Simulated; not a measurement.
# Pt2F8, PBEsol with spin-orbit coupling: a self-consistent calculation at fixed positions

Program: an electronic-structure code (development build), plane waves with its own PAW datasets. The cell matches entry 4030430 of the Crystallography Open Database, at 0.998 times its volume per atom.

## Input

Lengths are in Å, energies in eV and positions fractional. Keys for the starting density, mixing and convergence are left out.

```yaml
crystal:
  lattice:
    - [0.0, 4.638915, 2.854102]
    - [0.0, -4.638915, 2.854102]
    - [4.791813, 0.0, -2.854102]
  atoms:
    - { symbol: Pt, position: [0.0, 0.0, 0.0] }
    - { symbol: Pt, position: [0.75, 0.25, 0.5] }
    - { symbol: F, position: [0.2787, 0.0055, 0.3182] }
    - { symbol: F, position: [0.6873, 0.9605, 0.6818] }
    - { symbol: F, position: [0.7105, 0.9373, 0.1818] }
    - { symbol: F, position: [0.7555, 0.5287, 0.8182] }
    - { symbol: F, position: [0.7701, 0.4919, 0.326] }
    - { symbol: F, position: [0.1659, 0.4441, 0.674] }
    - { symbol: F, position: [0.1941, 0.4159, 0.174] }
    - { symbol: F, position: [0.2419, 0.0201, 0.826] }
kpoints:
  mp_grid: { grid: [4, 4, 4], shift: [0.0, 0.0, 0.5] }
magnetization:
  noncollinear: true
  spin_orbit: true
scf:
  occupations: { method: fermi_dirac }
hamiltonian:
  pseudopotentials: { kind: paw_fr }
  xc: pbesol
basis:
  ecutwfc: 420
```

## Result

- Free energy: -31229.2893 eV per cell, -3122.9289 eV per atom (its zero depends on the PAW datasets)
- Energy extrapolated to zero smearing: -31229.2880 eV per cell
- Valence electrons: 92
- k-points at the start of the run: 64 (the crystal's symmetry wasn't imposed)
- Spin: spinor wavefunctions, with every site's spin moment under 0.01 μB

Electrons near each atom are the smooth valence density's integral over a sphere (radii in Å: Pt 1.40, F 0.96). The spheres may overlap, only waves up to 11 Å⁻¹ are summed, and the values aren't ionic charges.

| Atom | Electrons |
|---|---|
| Pt 1 | 17.68 |
| Pt 2 | 17.68 |
| F 3 | 6.69 |
| F 4 | 6.69 |
| F 5 | 6.69 |
| F 6 | 6.69 |
| F 7 | 6.73 |
| F 8 | 6.73 |
| F 9 | 6.73 |
| F 10 | 6.73 |

Long-wave Fourier components of the smooth valence density, as its integral over the cell times exp(-iG·r), in electrons:

| h k l | d, Å | Re | Im |
|---|---|---|---|
| 0 1 0 | 4.336 | 13.9 | -15.1 |
| 0 1 -1 | 4.336 | 15.1 | 13.9 |
| 1 0 0 | 4.336 | 15.1 | 13.9 |
| 1 0 -1 | 4.336 | 13.9 | -15.1 |
| 1 -1 1 | 3.333 | 26.1 | 0.00 |
| 1 -1 -1 | 3.333 | 26.1 | 0.00 |
| 0 1 1 | 2.670 | 9.27 | 9.37 |
| 0 1 -2 | 2.670 | 9.37 | -9.27 |
| 1 0 1 | 2.670 | 9.37 | -9.27 |
| 1 0 -2 | 2.670 | 9.27 | 9.37 |
| 1 -2 0 | 2.616 | 8.69 | -8.88 |
| 1 -2 1 | 2.616 | 8.88 | 8.69 |
| 2 -1 0 | 2.616 | 8.88 | -8.69 |
| 2 -1 -1 | 2.616 | 8.69 | 8.88 |

This state isn't known to be the ground state.
